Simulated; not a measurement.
# Ni2Nb2F8, PBE: a self-consistent calculation at fixed positions

Program: an electronic-structure code (development build), plane waves with its own PAW datasets. The cell is a known structure type with other elements put in, then strained and with its atoms displaced. It was generated, and needn't be a real material.

## Input

Lengths are in Å, energies in eV and positions fractional. Keys for the starting density, mixing and convergence are left out.

```yaml
crystal:
  lattice:
    - [0.022141, 4.028993, -0.019097]
    - [6.595712, -1.978364, 0.057626]
    - [2.083493, 0.043371, -6.584391]
  atoms:
    - { symbol: Ni, position: [0.200936, 0.382881, 0.198703] }
    - { symbol: Ni, position: [0.813925, 0.606333, 0.801475] }
    - { symbol: Nb, position: [0.077727, 0.196184, 0.771902] }
    - { symbol: Nb, position: [0.887542, 0.792123, 0.2226] }
    - { symbol: F, position: [0.276707, 0.530864, 0.857966] }
    - { symbol: F, position: [0.735121, 0.480771, 0.14374] }
    - { symbol: F, position: [0.363465, 0.725722, 0.205977] }
    - { symbol: F, position: [0.629039, 0.276208, 0.797147] }
    - { symbol: F, position: [0.06666, 0.121483, 0.130251] }
    - { symbol: F, position: [0.941983, 0.882811, 0.863517] }
    - { symbol: F, position: [0.125653, 0.265985, 0.486109] }
    - { symbol: F, position: [0.876432, 0.734878, 0.515928] }
kpoints:
  mp_grid: { grid: [5, 3, 3], shift: [0.5, 0.5, 0.5] }
magnetization:
  spin_polarized: false
scf:
  occupations: { method: fermi_dirac }
  lower_state_search: "off"
hamiltonian:
  pseudopotentials: { kind: paw }
  xc: pbe
basis:
  ecutwfc: 420
```

## Result

- Free energy: -27247.6242 eV per cell, -2270.6354 eV per atom (its zero depends on the PAW datasets)
- Energy extrapolated to zero smearing: -27247.3292 eV per cell
- Valence electrons: 118
- k-points at the start of the run: 23
- Spin: not polarised

Electrons near each atom are the smooth valence density's integral over a sphere (radii in Å: Ni 1.38, Nb 1.40, F 0.96). The spheres may overlap, only waves up to 11 Å⁻¹ are summed, and the values aren't ionic charges.

| Atom | Electrons |
|---|---|
| Ni 1 | 17.69 |
| Ni 2 | 17.65 |
| Nb 3 | 11.62 |
| Nb 4 | 11.49 |
| F 5 | 6.69 |
| F 6 | 6.70 |
| F 7 | 6.76 |
| F 8 | 6.75 |
| F 9 | 6.75 |
| F 10 | 6.76 |
| F 11 | 6.78 |
| F 12 | 6.76 |

Long-wave Fourier components of the smooth valence density, as its integral over the cell times exp(-iG·r), in electrons:

| h k l | d, Å | Re | Im |
|---|---|---|---|
| 0 0 1 | 6.599 | 21.8 | 0.23 |
| 0 1 0 | 6.313 | -25.9 | -0.24 |
| 0 1 1 | 5.431 | -5.79 | 0.35 |
| 0 1 -1 | 4.010 | -7.88 | -0.19 |
| 1 0 0 | 3.846 | 34.2 | 0.54 |
| 1 -1 0 | 3.830 | 34.2 | -0.27 |
| 1 0 1 | 3.476 | -19.5 | 1.98 |
| 1 -1 -1 | 3.434 | -16.9 | 1.91 |
| 0 1 2 | 3.359 | 7.31 | -0.26 |
| 0 0 2 | 3.300 | -38.9 | -0.45 |
| 0 2 1 | 3.244 | 40.6 | 1.78 |
| 1 -1 1 | 3.203 | 21.9 | -2.58 |
| 1 0 -1 | 3.189 | 20.9 | -1.83 |
| 0 2 0 | 3.157 | -17.3 | -1.19 |

This state isn't known to be the ground state.
